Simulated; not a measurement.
# TmCl2, r2SCAN: a self-consistent calculation at fixed positions

Program: an electronic-structure code (development build), plane waves with its own PAW datasets. The system is an isolated atom, molecule or cluster in a periodic box.

## Input

Lengths are in Å, energies in eV and positions fractional. Keys for the starting density, mixing and convergence are left out.

```yaml
crystal:
  lattice:
    - [14.719248, 0.0, 0.0]
    - [0.0, 13.659299, 0.0]
    - [0.0, 0.0, 12.032751]
  atoms:
    - { symbol: Tm, position: [0.449307492, 0.417446405, 0.552152554], spin: 6.41 }
    - { symbol: Cl, position: [0.633891831, 0.394517821, 0.447847446] }
    - { symbol: Cl, position: [0.366108169, 0.605482179, 0.49155667] }
kpoints:
  mp_grid: { grid: [1, 1, 1], shift: [0.0, 0.0, 0.0] }
magnetization:
  spin_polarized: true
scf:
  occupations: { method: fermi_dirac }
  lower_state_search: "off"
hamiltonian:
  pseudopotentials: { kind: paw }
  xc: r2scan
basis:
  ecutwfc: 500
```

## Result

- Free energy: -15092.5600 eV per cell, -5030.8533 eV per atom (its zero depends on the PAW datasets)
- Valence electrons: 37
- Spin: collinear
- Total spin moment of the cell: about -1.1 μB

Electrons near each atom are the smooth valence density's integral over a sphere (radii in Å: Tm 1.40, Cl 1.28). The spheres may overlap, only waves up to 11 Å⁻¹ are summed, and the values aren't ionic charges. The spin moments are the program's own, from other spheres that don't overlap.

| Atom | Electrons | Spin moment, μB |
|---|---|---|
| Tm 1 | 20.67 | -1.07 |
| Cl 2 | 6.13 | 0.00 |
| Cl 3 | 6.14 | 0.00 |

Long-wave Fourier components of the smooth valence density, as its integral over the cell times exp(-iG·r), in electrons:

| h k l | d, Å | Re | Im |
|---|---|---|---|
| 1 0 0 | 14.719 | -30.2 | -6.69 |
| 0 1 0 | 13.659 | -30.2 | -10.6 |
| 0 0 1 | 12.033 | -34.3 | 4.15 |
| 1 1 0 | 10.012 | 28.1 | 15.7 |
| 1 -1 0 | 10.012 | 21.7 | -4.16 |
| 1 0 1 | 9.316 | 31.5 | 1.83 |
| 1 0 -1 | 9.316 | 24.5 | 11.1 |
| 0 1 1 | 9.029 | 30.1 | 5.83 |
| 0 1 -1 | 9.029 | 25.8 | 13.4 |
| 1 1 1 | 7.696 | -31.2 | -12.6 |
| 1 1 -1 | 7.696 | -20.8 | -16.6 |
| 1 -1 1 | 7.696 | -20.6 | 9.78 |
| 1 -1 -1 | 7.696 | -19.6 | -2.73 |
| 2 0 0 | 7.360 | 15.1 | 12.1 |

This state isn't known to be the ground state.
